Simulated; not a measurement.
# Mg2Tl2Ca, PBE: a self-consistent calculation at fixed positions

Program: an electronic-structure code (development build), plane waves with its own PAW datasets. The cell is a known structure type with other elements put in, at an estimated volume. It was generated, and needn't be a real material.

## Input

Lengths are in Å, energies in eV and positions fractional. Keys for the starting density, mixing and convergence are left out.

```yaml
crystal:
  lattice:
    - [2.289082, 3.964806, 0.0]
    - [-2.289082, 3.964806, 0.0]
    - [0.0, 0.0, 7.433466]
  atoms:
    - { symbol: Mg, position: [0.3333, 0.3334, 0.6299] }
    - { symbol: Mg, position: [0.6667, 0.6666, 0.3701] }
    - { symbol: Tl, position: [0.3333, 0.3334, 0.2422] }
    - { symbol: Tl, position: [0.6667, 0.6666, 0.7578] }
    - { symbol: Ca, position: [0.0, 0.0, 0.0] }
kpoints:
  mp_grid: { grid: [5, 5, 3], shift: [0.0, 0.0, 0.0] }
magnetization:
  spin_polarized: false
scf:
  occupations: { method: fermi_dirac }
  lower_state_search: "off"
hamiltonian:
  pseudopotentials: { kind: paw }
  xc: pbe
basis:
  ecutwfc: 420
```

## Result

- Free energy: -28552.8352 eV per cell, -5710.5670 eV per atom (its zero depends on the PAW datasets)
- Energy extrapolated to zero smearing: -28552.7774 eV per cell
- Valence electrons: 56
- k-points at the start of the run: 24
- Spin: not polarised

Electrons near each atom are the smooth valence density's integral over a sphere (radii in Å: Mg 1.40, Tl 1.40, Ca 1.40). The spheres may overlap, only waves up to 11 Å⁻¹ are summed, and the values aren't ionic charges.

| Atom | Electrons |
|---|---|
| Mg 1 | 8.97 |
| Mg 2 | 8.97 |
| Tl 3 | 11.45 |
| Tl 4 | 11.45 |
| Ca 5 | 8.43 |

Long-wave Fourier components of the smooth valence density, as its integral over the cell times exp(-iG·r), in electrons:

| h k l | d, Å | Re | Im |
|---|---|---|---|
| 0 0 1 | 7.434 | -2.74 | 0.00 |
| 0 1 0 | 3.965 | -9.96 | 0.00 |
| 1 1 0 | 3.965 | -9.94 | 0.00 |
| 1 0 0 | 3.965 | -9.94 | 0.00 |
| 0 0 2 | 3.717 | -11.2 | 0.00 |
| 0 1 1 | 3.498 | 6.65 | 0.00 |
| 0 1 -1 | 3.498 | 15.3 | 0.00 |
| 1 1 1 | 3.498 | 15.3 | 0.00 |
| 1 1 -1 | 3.498 | 6.64 | 0.00 |
| 1 0 1 | 3.498 | 6.64 | 0.00 |
| 1 0 -1 | 3.498 | 15.3 | 0.00 |
| 0 1 2 | 2.712 | -1.07 | 0.00 |
| 0 1 -2 | 2.712 | 24.2 | 0.00 |
| 1 1 2 | 2.712 | 24.2 | 0.00 |

This state isn't known to be the ground state.
